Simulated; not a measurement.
# Ag2Hg2As2S6, PBE: a self-consistent calculation at fixed positions

Program: an electronic-structure code (development build), plane waves with its own PAW datasets. The cell is strained, with displaced atoms. It was generated, and needn't be a real material.

## Input

Lengths are in Å, energies in eV and positions fractional. Keys for the starting density, mixing and convergence are left out.

```yaml
crystal:
  lattice:
    - [-7.87177, 0.038954, -0.052563]
    - [-1.388792, -5.597887, 3.008555]
    - [-1.445647, 5.611449, 3.007304]
  atoms:
    - { symbol: Ag, position: [0.752777, 0.979251, 0.026251] }
    - { symbol: Ag, position: [0.239432, 0.026619, 0.990632] }
    - { symbol: Hg, position: [0.21225, 0.71024, 0.337602] }
    - { symbol: Hg, position: [0.697398, 0.34166, 0.718307] }
    - { symbol: As, position: [0.714757, 0.662134, 0.35412] }
    - { symbol: As, position: [0.208341, 0.375789, 0.665804] }
    - { symbol: S, position: [0.578526, 0.426259, 0.442682] }
    - { symbol: S, position: [0.085706, 0.445068, 0.423526] }
    - { symbol: S, position: [0.019451, 0.169799, 0.742602] }
    - { symbol: S, position: [0.514462, 0.765189, 0.182294] }
    - { symbol: S, position: [0.565551, 0.020342, 0.759698] }
    - { symbol: S, position: [0.068783, 0.757295, 0.008388] }
kpoints:
  mp_grid: { grid: [3, 4, 4], shift: [0.0, 0.5, 0.5] }
magnetization:
  spin_polarized: false
scf:
  occupations: { method: fermi_dirac }
  lower_state_search: "off"
hamiltonian:
  pseudopotentials: { kind: paw }
  xc: pbe
basis:
  ecutwfc: 420
```

## Result

- Free energy: -57933.8684 eV per cell, -4827.8224 eV per atom (its zero depends on the PAW datasets)
- Energy extrapolated to zero smearing: -57933.8683 eV per cell
- Valence electrons: 144
- k-points at the start of the run: 24
- Spin: not polarised

Electrons near each atom are the smooth valence density's integral over a sphere (radii in Å: Ag 1.40, Hg 1.40, As 1.40, S 1.32). The spheres may overlap, only waves up to 11 Å⁻¹ are summed, and the values aren't ionic charges.

| Atom | Electrons |
|---|---|
| Ag 1 | 17.97 |
| Ag 2 | 18.00 |
| Hg 3 | 18.62 |
| Hg 4 | 18.58 |
| As 5 | 14.07 |
| As 6 | 14.23 |
| S 7 | 5.38 |
| S 8 | 5.46 |
| S 9 | 5.29 |
| S 10 | 5.32 |
| S 11 | 5.32 |
| S 12 | 5.44 |

Long-wave Fourier components of the smooth valence density, as the integral over the cell of the density times exp(-iG·r), in electrons:

| h k l | d, Å | Re | Im |
|---|---|---|---|
| 1 0 0 | 7.143 | 0.19 | -0.76 |
| 0 1 -1 | 5.604 | 0.86 | 1.38 |
| 1 0 1 | 5.323 | -4.15 | 2.62 |
| 0 1 0 | 5.314 | 2.32 | 4.42 |
| 0 0 1 | 5.313 | 4.36 | 2.37 |
| 1 1 0 | 5.289 | 6.65 | -0.29 |
| 1 -1 1 | 4.429 | 7.19 | -3.51 |
| 1 1 -1 | 4.390 | -2.16 | 0.23 |
| 1 -1 0 | 3.669 | -4.57 | -1.07 |
| 2 0 1 | 3.667 | -3.39 | 13.8 |
| 1 0 -1 | 3.658 | 7.10 | 2.32 |
| 2 1 0 | 3.645 | -6.89 | 10.6 |
| 2 0 0 | 3.572 | -56.8 | -38.7 |
| 1 1 1 | 3.325 | -1.65 | 0.46 |

This state isn't known to be the ground state.
